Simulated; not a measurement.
# Ta2O7K2Sr, r2SCAN: a self-consistent calculation at fixed positions

Program: an electronic-structure code (development build), plane waves with its own PAW datasets. The cell is a slab in vacuum. It was generated, and needn't be a real material.

## Input

Lengths are in Å, energies in eV and positions fractional. Keys for the starting density, mixing and convergence are left out.

```yaml
crystal:
  lattice:
    - [11.043867, 0.0, 0.0]
    - [0.711292, 3.855607, 0.0]
    - [0.0, 0.0, 14.221218]
  atoms:
    - { symbol: Ta, position: [0.251445, 0.37035, 0.234887] }
    - { symbol: Ta, position: [0.809225, 0.595882, 0.011749] }
    - { symbol: O, position: [0.646394, 0.675704, 0.035391] }
    - { symbol: O, position: [0.411679, 0.300103, 0.209739] }
    - { symbol: O, position: [0.060472, 0.457586, 0.259602] }
    - { symbol: O, position: [0.825086, 0.087588, 0.015654] }
    - { symbol: O, position: [0.861808, 0.564874, 0.147507] }
    - { symbol: O, position: [0.228282, 0.88724, 0.233954] }
    - { symbol: O, position: [0.194274, 0.403681, 0.100591] }
    - { symbol: K, position: [0.657687, 0.182889, 0.17843] }
    - { symbol: K, position: [0.398608, 0.805476, 0.069762] }
    - { symbol: Sr, position: [0.029047, 0.992823, 0.123745] }
kpoints:
  mp_grid: { grid: [2, 5, 1], shift: [0.5, 0.0, 0.0] }
magnetization:
  spin_polarized: false
scf:
  occupations: { method: fermi_dirac, width: 0.1017 }
  lower_state_search: "off"
hamiltonian:
  pseudopotentials: { kind: paw }
  xc: r2scan
basis:
  ecutwfc: 500
```

## Result

- Free energy: -30516.8200 eV per cell, -2543.0683 eV per atom (its zero depends on the PAW datasets)
- Energy extrapolated to zero smearing: -30516.7382 eV per cell
- Valence electrons: 96
- k-points at the start of the run: 5
- Spin: not polarised

Electrons near each atom are the smooth valence density's integral over a sphere (radii in Å: Ta 1.40, O 0.95, K 1.40, Sr 1.40). The spheres may overlap, only waves up to 11 Å⁻¹ are summed, and the values aren't ionic charges.

| Atom | Electrons |
|---|---|
| Ta 1 | 11.97 |
| Ta 2 | 11.85 |
| O 3 | 5.73 |
| O 4 | 5.80 |
| O 5 | 5.54 |
| O 6 | 5.81 |
| O 7 | 5.58 |
| O 8 | 5.81 |
| O 9 | 5.65 |
| K 10 | 7.83 |
| K 11 | 7.84 |
| Sr 12 | 8.01 |

Long-wave Fourier components of the smooth valence density, as the integral over the cell of the density times exp(-iG·r), in electrons:

| h k l | d, Å | Re | Im |
|---|---|---|---|
| 0 0 1 | 14.221 | 53.7 | -59.6 |
| 1 0 0 | 10.861 | 8.38 | -2.86 |
| 1 0 1 | 8.631 | -13.2 | 9.03 |
| 1 0 -1 | 8.631 | 21.0 | 18.6 |
| 0 0 2 | 7.111 | -5.36 | -42.5 |
| 1 0 2 | 5.949 | -1.22 | 27.8 |
| 1 0 -2 | 5.949 | 0.64 | 31.5 |
| 2 0 0 | 5.430 | -19.8 | 5.17 |
| 2 0 1 | 5.073 | -14.7 | 18.5 |
| 2 0 -1 | 5.073 | -8.83 | -0.77 |
| 0 0 3 | 4.740 | -5.16 | -0.87 |
| 1 0 3 | 4.345 | 15.1 | 13.4 |
| 1 0 -3 | 4.345 | -13.6 | 14.6 |
| 2 0 2 | 4.316 | 0.23 | 14.9 |

This state isn't known to be the ground state.
